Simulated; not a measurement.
# N4Rh3, PBE: a self-consistent calculation at fixed positions

Program: an electronic-structure code (development build), plane waves with its own PAW datasets. The cell is a known structure type with other elements put in, at an estimated volume. It was generated, and needn't be a real material.

## Input

Lengths are in Å, energies in eV and positions fractional. Keys for the starting density, mixing and convergence are left out.

```yaml
crystal:
  lattice:
    - [-3.03560976, 3.03560976, 3.03560976]
    - [3.03560976, -3.03560976, 3.03560976]
    - [3.03560976, 3.03560976, -3.03560976]
  atoms:
    - { symbol: "N", position: [0.5, 0.5, 0.5] }
    - { symbol: "N", position: [0.0, 0.0, 0.5] }
    - { symbol: "N", position: [0.5, 0.0, 0.0] }
    - { symbol: "N", position: [0.0, 0.5, 0.0] }
    - { symbol: Rh, position: [0.0, 0.5, 0.5] }
    - { symbol: Rh, position: [0.5, 0.0, 0.5] }
    - { symbol: Rh, position: [0.5, 0.5, 0.0] }
kpoints:
  mp_grid: { grid: [4, 4, 4], shift: [0.5, 0.5, 0.5] }
magnetization:
  spin_polarized: false
scf:
  occupations: { method: fermi_dirac }
  lower_state_search: "off"
hamiltonian:
  pseudopotentials: { kind: paw }
  xc: pbe
basis:
  ecutwfc: 420
```

## Result

- Free energy: -20726.8606 eV per cell, -2960.9801 eV per atom (its zero depends on the PAW datasets)
- Energy extrapolated to zero smearing: -20726.6876 eV per cell
- Valence electrons: 71
- k-points at the start of the run: 6
- Spin: not polarised

Electrons near each atom are the smooth valence density's integral over a sphere (radii in Å: N 1.02, Rh 1.40). The spheres may overlap, only waves up to 11 Å⁻¹ are summed, and the values aren't ionic charges.

| Atom | Electrons |
|---|---|
| N 1 | 4.22 |
| N 2 | 4.22 |
| N 3 | 4.22 |
| N 4 | 4.22 |
| Rh 5 | 15.57 |
| Rh 6 | 15.57 |
| Rh 7 | 15.57 |

Long-wave Fourier components of the smooth valence density, as its integral over the cell times exp(-iG·r), in electrons:

| h k l | d, Å | Re | Im |
|---|---|---|---|
| 0 0 1 | 4.293 | -13.1 | 0.00 |
| 0 1 0 | 4.293 | -13.1 | 0.00 |
| 0 1 -1 | 4.293 | -13.1 | 0.00 |
| 1 0 0 | 4.293 | -13.1 | 0.00 |
| 1 0 -1 | 4.293 | -13.1 | 0.00 |
| 1 -1 0 | 4.293 | -13.1 | 0.00 |
| 1 1 -1 | 3.036 | 19.0 | 0.00 |
| 1 -1 1 | 3.036 | 19.0 | 0.00 |
| 1 -1 -1 | 3.036 | 19.0 | 0.00 |
| 0 1 1 | 2.479 | -8.79 | 0.00 |
| 0 1 -2 | 2.479 | -8.79 | 0.00 |
| 1 0 1 | 2.479 | -8.79 | 0.00 |
| 1 0 -2 | 2.479 | -8.79 | 0.00 |
| 1 -2 0 | 2.479 | -8.79 | 0.00 |

This state isn't known to be the ground state.
